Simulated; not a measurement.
# CaInB2F6, r2SCAN: a self-consistent calculation at fixed positions

Program: an electronic-structure code (development build), plane waves with its own PAW datasets. The cell is a known structure type with other elements put in, at an estimated volume, with no exact symmetry. It was generated, and needn't be a real material.

## Input

Lengths are in Å, energies in eV and positions fractional. Keys for the starting density, mixing and convergence are left out.

```yaml
crystal:
  lattice:
    - [2.54887924, 4.4655987, -0.02062682]
    - [-2.47477955, 4.42281642, 0.06844647]
    - [-2.59775719, 1.49046913, 5.66469748]
  atoms:
    - { symbol: Ca, position: [0.968062, 0.026678, 0.947473] }
    - { symbol: In, position: [0.543317, 0.97615, 0.506692] }
    - { symbol: B, position: [0.24251, 0.516609, 0.714302] }
    - { symbol: B, position: [0.75146, 0.507757, 0.269835] }
    - { symbol: F, position: [0.50912, 0.255705, 0.701947] }
    - { symbol: F, position: [0.291836, 0.80153, 0.7119] }
    - { symbol: F, position: [0.94905, 0.50913, 0.74515] }
    - { symbol: F, position: [0.519431, 0.811202, 0.257631] }
    - { symbol: F, position: [0.693635, 0.253205, 0.273901] }
    - { symbol: F, position: [0.070392, 0.45986, 0.299668] }
kpoints:
  mp_grid: { grid: [4, 5, 3], shift: [0.0, 0.5, 0.0] }
magnetization:
  spin_polarized: false
scf:
  occupations: { method: fermi_dirac, width: 0.0263 }
  lower_state_search: "off"
hamiltonian:
  pseudopotentials: { kind: paw }
  xc: r2scan
basis:
  ecutwfc: 500
```

## Result

- Free energy: -12599.1542 eV per cell, -1259.9154 eV per atom (its zero depends on the PAW datasets)
- Energy extrapolated to zero smearing: -12599.1429 eV per cell
- Valence electrons: 71
- k-points at the start of the run: 31
- Spin: not polarised

Electrons near each atom are the smooth valence density's integral over a sphere (radii in Å: Ca 1.40, In 1.40, B 1.15, F 0.96). The spheres may overlap, only waves up to 11 Å⁻¹ are summed, and the values aren't ionic charges.

| Atom | Electrons |
|---|---|
| Ca 1 | 8.47 |
| In 2 | 11.84 |
| B 3 | 4.22 |
| B 4 | 4.67 |
| F 5 | 6.92 |
| F 6 | 6.80 |
| F 7 | 6.85 |
| F 8 | 6.91 |
| F 9 | 6.85 |
| F 10 | 6.80 |

Long-wave Fourier components of the smooth valence density, as its integral over the cell times exp(-iG·r), in electrons:

| h k l | d, Å | Re | Im |
|---|---|---|---|
| 0 0 1 | 5.609 | -10.8 | 2.97 |
| 1 1 0 | 4.284 | -5.98 | 0.44 |
| 0 1 1 | 4.239 | -2.71 | 0.60 |
| 1 0 0 | 4.234 | -6.64 | 4.14 |
| 1 1 1 | 3.948 | 8.68 | 2.09 |
| 1 0 -1 | 3.943 | 5.72 | -2.96 |
| 0 1 0 | 3.801 | 4.09 | -1.25 |
| 0 1 2 | 3.077 | 22.6 | 0.93 |
| 1 1 -1 | 3.038 | 17.9 | -6.14 |
| 1 0 1 | 3.004 | 21.5 | 2.90 |
| 0 0 2 | 2.805 | -18.7 | 1.90 |
| 1 0 -2 | 2.708 | 4.03 | -6.83 |
| 1 1 2 | 2.697 | 1.21 | 2.90 |
| 0 1 -1 | 2.614 | 0.82 | -1.80 |

This state isn't known to be the ground state.
